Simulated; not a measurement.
# Ge2BaCl2, a composed functional: a self-consistent calculation at fixed positions

Program: an electronic-structure code (development build), plane waves with its own PAW datasets. The cell is a crystal's, with a point defect. It was generated, and needn't be a real material.

## Input

Lengths are in Å, energies in eV and positions fractional. Keys for the starting density, mixing and convergence are left out.

```yaml
crystal:
  lattice:
    - [0.00076, 4.404974, 0.050339]
    - [4.483427, 0.00076, 0.010605]
    - [2.225048, 2.121958, -6.980595]
  atoms:
    - { symbol: Ge, position: [0.339553, 0.350157, 0.274222] }
    - { symbol: Ba, position: [0.657592, 0.644786, 0.716521] }
    - { symbol: Ge, position: [0.009038, 0.00594, 0.003612] }
    - { symbol: Cl, position: [0.764777, 0.261224, 0.497988] }
    - { symbol: Cl, position: [0.257135, 0.748556, 0.499044] }
kpoints:
  mp_grid: { grid: [4, 4, 3], shift: [0.0, 0.5, 0.5] }
magnetization:
  spin_polarized: false
scf:
  occupations: { method: gaussian, width: 0.0341 }
  lower_state_search: "off"
hamiltonian:
  pseudopotentials: { kind: paw }
  xc: { exchange: { slater: 0.33, rpw86: 0.67 }, correlation: lyp }
basis:
  ecutwfc: 420
```

## Result

- Free energy: -16609.8574 eV per cell, -3321.9715 eV per atom (its zero depends on the PAW datasets)
- Energy extrapolated to zero smearing: -16609.8559 eV per cell
- Valence electrons: 52
- k-points at the start of the run: 24
- Spin: not polarised

Electrons near each atom are the smooth valence density's integral over a sphere (radii in Å: Ge 1.40, Ba 1.40, Cl 1.28). The spheres may overlap, only waves up to 11 Å⁻¹ are summed, and the values aren't ionic charges.

| Atom | Electrons |
|---|---|
| Ge 1 | 12.41 |
| Ba 2 | 7.54 |
| Ge 3 | 12.49 |
| Cl 4 | 6.35 |
| Cl 5 | 6.35 |

Long-wave Fourier components of the smooth valence density, as its integral over the cell times exp(-iG·r), in electrons:

| h k l | d, Å | Re | Im |
|---|---|---|---|
| 0 0 1 | 7.010 | -3.04 | -5.32 |
| 0 1 0 | 4.276 | 0.93 | -5.06 |
| 0 1 1 | 4.264 | 0.15 | 2.92 |
| 1 0 0 | 4.229 | 2.52 | -5.49 |
| 1 0 1 | 4.174 | -1.25 | 2.53 |
| 0 0 2 | 3.505 | 5.08 | 0.81 |
| 0 1 -1 | 3.243 | 22.8 | -3.10 |
| 1 0 -1 | 3.242 | 22.6 | -2.97 |
| 0 1 2 | 3.228 | 21.1 | 3.30 |
| 1 0 2 | 3.169 | 20.6 | 3.33 |
| 1 1 1 | 3.142 | 15.5 | 1.30 |
| 1 -1 0 | 3.141 | 15.8 | 0.46 |
| 1 1 0 | 2.889 | 11.5 | 4.10 |
| 1 -1 -1 | 2.881 | 13.1 | 5.77 |

This state isn't known to be the ground state.
